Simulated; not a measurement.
# Ag2SiZnSe4, a composed functional: a self-consistent calculation at fixed positions

Program: an electronic-structure code (development build), plane waves with its own PAW datasets. The cell is a known structure type with other elements put in, at an estimated volume. It was generated, and needn't be a real material.

## Input

Lengths are in Å, energies in eV and positions fractional. Keys for the starting density, mixing and convergence are left out.

```yaml
crystal:
  lattice:
    - [0.0, 5.736962, 0.0]
    - [5.736962, 0.0, 0.0]
    - [2.868481, 2.868481, -5.647396]
  atoms:
    - { symbol: Ag, position: [0.25, 0.75, 0.5] }
    - { symbol: Ag, position: [0.75, 0.25, 0.5] }
    - { symbol: Si, position: [0.5, 0.5, 0.0] }
    - { symbol: Zn, position: [0.0, 0.0, 0.0] }
    - { symbol: Se, position: [0.3794, 0.3794, 0.7526] }
    - { symbol: Se, position: [0.6206, 0.132, 0.2474] }
    - { symbol: Se, position: [0.868, 0.868, 0.7526] }
    - { symbol: Se, position: [0.132, 0.6206, 0.2474] }
kpoints:
  mp_grid: { grid: [2, 2, 2], shift: [0, 0, 0] }
magnetization:
  spin_polarized: false
scf:
  occupations: { method: fermi_dirac }
hamiltonian:
  pseudopotentials: { kind: paw }
  xc: { exchange: pbe, correlation: pbe, exx: { coeff: 0.26 } }
basis:
  ecutwfc: 420
```

## Result

The hybrid ran on the mesh above. Its free energy and density were then corrected to a 4×4×3 mesh, by adding the change that a PBE run showed between the two meshes.

- Free energy: -41026.9189 eV per cell, -5128.3649 eV per atom (its zero depends on the PAW datasets)
- Valence electrons: 118
- k-points at the start of the run: 4
- Spin: not polarised

Electrons near each atom are the smooth valence density's integral over a sphere (radii in Å: Ag 1.40, Si 1.40, Zn 1.40, Se 1.40). The spheres may overlap, only waves up to 11 Å⁻¹ are summed, and the values aren't ionic charges.

| Atom | Electrons |
|---|---|
| Ag 1 | 18.34 |
| Ag 2 | 18.34 |
| Si 3 | 3.17 |
| Zn 4 | 11.19 |
| Se 5 | 15.21 |
| Se 6 | 15.21 |
| Se 7 | 15.21 |
| Se 8 | 15.21 |

Long-wave Fourier components of the smooth valence density, as its integral over the cell times exp(-iG·r), in electrons:

| h k l | d, Å | Re | Im |
|---|---|---|---|
| 0 0 1 | 5.647 | -19.3 | 0.00 |
| 0 1 0 | 5.115 | 6.49 | 0.00 |
| 0 1 1 | 5.115 | 6.49 | 0.00 |
| 1 0 0 | 5.115 | 6.49 | 0.00 |
| 1 0 1 | 5.115 | 6.49 | 0.00 |
| 1 1 1 | 4.057 | -18.8 | 0.00 |
| 1 -1 0 | 4.057 | -18.8 | 0.00 |
| 1 1 0 | 3.295 | 37.0 | 46.1 |
| 1 1 2 | 3.295 | 37.0 | -46.1 |
| 1 -1 1 | 3.295 | 37.0 | 46.1 |
| 1 -1 -1 | 3.295 | 37.0 | -46.1 |
| 0 1 2 | 3.148 | 8.78 | 0.00 |
| 0 1 -1 | 3.148 | 8.78 | 0.00 |
| 1 0 2 | 3.148 | 8.78 | 0.00 |

This state isn't known to be the ground state.
